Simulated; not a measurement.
# Cr2NdB2, PBE +U: a self-consistent calculation at fixed positions

Program: an electronic-structure code (development build), plane waves with its own PAW datasets. The cell is a known structure type with other elements put in, then strained and with its atoms displaced. It was generated, and needn't be a real material.

## Input

Lengths are in Å, energies in eV and positions fractional. Keys for the starting density, mixing and convergence are left out.

```yaml
crystal:
  lattice:
    - [0.00549, 3.540361, 0.058886]
    - [3.740765, 0.00549, 0.026101]
    - [1.837384, 1.692285, -5.057159]
  atoms:
    - { symbol: Cr, position: [0.784152, 0.301423, 0.480672] }
    - { symbol: Cr, position: [0.187362, 0.758342, 0.459629] }
    - { symbol: Nd, position: [0.031646, 0.994517, 0.971982] }
    - { symbol: B, position: [0.376969, 0.367134, 0.250038] }
    - { symbol: B, position: [0.679111, 0.623664, 0.761932] }
kpoints:
  mp_grid: { grid: [5, 5, 4], shift: [0.0, 0.0, 0.5] }
magnetization:
  spin_polarized: true
scf:
  occupations: { method: fermi_dirac }
hamiltonian:
  pseudopotentials: { kind: paw }
  xc: pbe
  hubbard:
    projectors: all-electron-ortho-atomic
    sites:
      - { species: Cr, l: d, u_eff: 6.4 }
      - { species: Nd, l: f, u_eff: 5.71 }
basis:
  ecutwfc: 420
```

## Result

- Free energy: -14387.3288 eV per cell, -2877.4658 eV per atom (its zero depends on the PAW datasets)
- Energy extrapolated to zero smearing: -14387.2765 eV per cell
- Valence electrons: 48
- k-points at the start of the run: 50
- Spin: collinear
- Total spin moment of the cell: about 3.1 μB

Electrons near each atom are the smooth valence density's integral over a sphere (radii in Å: Cr 1.40, Nd 1.40, B 1.15). The spheres may overlap, only waves up to 11 Å⁻¹ are summed, and the values aren't ionic charges. The spin moments are the program's own, from other spheres that don't overlap.

| Atom | Electrons | Spin moment, μB |
|---|---|---|
| Cr 1 | 13.92 | -3.15 |
| Cr 2 | 13.98 | 3.06 |
| Nd 3 | 11.65 | 2.95 |
| B 4 | 2.86 | -0.01 |
| B 5 | 2.77 | -0.02 |

Long-wave Fourier components of the smooth valence density, as its integral over the cell times exp(-iG·r), in electrons:

| h k l | d, Å | Re | Im |
|---|---|---|---|
| 0 0 1 | 5.097 | -13.1 | -2.64 |
| 0 1 0 | 3.527 | 2.63 | 0.73 |
| 0 1 1 | 3.496 | 9.14 | 1.66 |
| 1 0 0 | 3.377 | 11.6 | -0.58 |
| 1 0 1 | 3.310 | -2.34 | -1.53 |
| 1 1 1 | 2.574 | -7.55 | -1.66 |
| 1 -1 0 | 2.567 | -8.97 | -6.17 |
| 0 0 2 | 2.549 | 18.2 | 8.06 |
| 0 1 -1 | 2.533 | 7.57 | -1.05 |
| 0 1 2 | 2.498 | 1.56 | 1.00 |
| 1 0 -1 | 2.492 | 2.27 | -1.68 |
| 1 0 2 | 2.412 | 11.6 | 3.47 |
| 1 1 0 | 2.329 | 17.9 | -2.02 |
| 1 -1 -1 | 2.306 | 19.0 | -0.27 |

This state isn't known to be the ground state. An open f shell has many self-consistent states, and a run often ends in a higher one.
